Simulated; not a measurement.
# SrB6, PBE: a self-consistent calculation at fixed positions

Program: an electronic-structure code (development build), plane waves with its own PAW datasets. The cell is a crystal's, with a point defect. It was generated, and needn't be a real material.

## Input

Lengths are in Å, energies in eV and positions fractional. Keys for the starting density, mixing and convergence are left out.

```yaml
crystal:
  lattice:
    - [4.099032, -0.078105, 0.045867]
    - [-0.078105, 4.152299, 0.049385]
    - [0.045867, 0.049385, 4.245947]
  atoms:
    - { symbol: Sr, position: [0.984363, 0.956171, 0.002628] }
    - { symbol: B, position: [0.229886, 0.506961, 0.527426] }
    - { symbol: B, position: [0.530714, 0.175318, 0.526918] }
    - { symbol: B, position: [0.830356, 0.449278, 0.530425] }
    - { symbol: B, position: [0.5012, 0.815657, 0.498143] }
    - { symbol: B, position: [0.554398, 0.469616, 0.171654] }
    - { symbol: B, position: [0.500557, 0.45626, 0.787989] }
kpoints:
  mp_grid: { grid: [5, 4, 4], shift: [0.5, 0.5, 0.0] }
magnetization:
  spin_polarized: false
scf:
  occupations: { method: gaussian, width: 0.0679 }
  lower_state_search: "off"
hamiltonian:
  pseudopotentials: { kind: paw }
  xc: pbe
basis:
  ecutwfc: 420
```

## Result

- Free energy: -4480.6639 eV per cell, -640.0948 eV per atom (its zero depends on the PAW datasets)
- Energy extrapolated to zero smearing: -4480.6629 eV per cell
- Valence electrons: 28
- k-points at the start of the run: 40
- Spin: not polarised

Electrons near each atom are the smooth valence density's integral over a sphere (radii in Å: Sr 1.40, B 1.15). The spheres may overlap, only waves up to 11 Å⁻¹ are summed, and the values aren't ionic charges.

| Atom | Electrons |
|---|---|
| Sr 1 | 8.11 |
| B 2 | 3.61 |
| B 3 | 3.80 |
| B 4 | 3.46 |
| B 5 | 3.43 |
| B 6 | 3.09 |
| B 7 | 3.78 |

Long-wave Fourier components of the smooth valence density, as its integral over the cell times exp(-iG·r), in electrons:

| h k l | d, Å | Re | Im |
|---|---|---|---|
| 0 0 1 | 4.244 | -0.34 | 1.20 |
| 0 1 0 | 4.149 | -0.10 | 0.28 |
| 1 0 0 | 4.096 | -0.43 | 1.46 |
| 0 1 1 | 3.003 | 5.43 | 0.73 |
| 1 0 1 | 2.981 | 5.89 | 0.20 |
| 1 -1 0 | 2.972 | 4.32 | -1.31 |
| 0 1 -1 | 2.932 | 4.32 | 1.97 |
| 1 0 -1 | 2.914 | 5.01 | 0.95 |
| 1 1 0 | 2.861 | 5.27 | 1.92 |
| 1 -1 -1 | 2.436 | 6.11 | -1.27 |
| 1 -1 1 | 2.434 | 5.97 | -1.45 |
| 1 1 1 | 2.409 | 4.24 | 1.10 |
| 1 1 -1 | 2.337 | 4.99 | 1.06 |
| 0 0 2 | 2.122 | 4.25 | -1.07 |

This state isn't known to be the ground state.
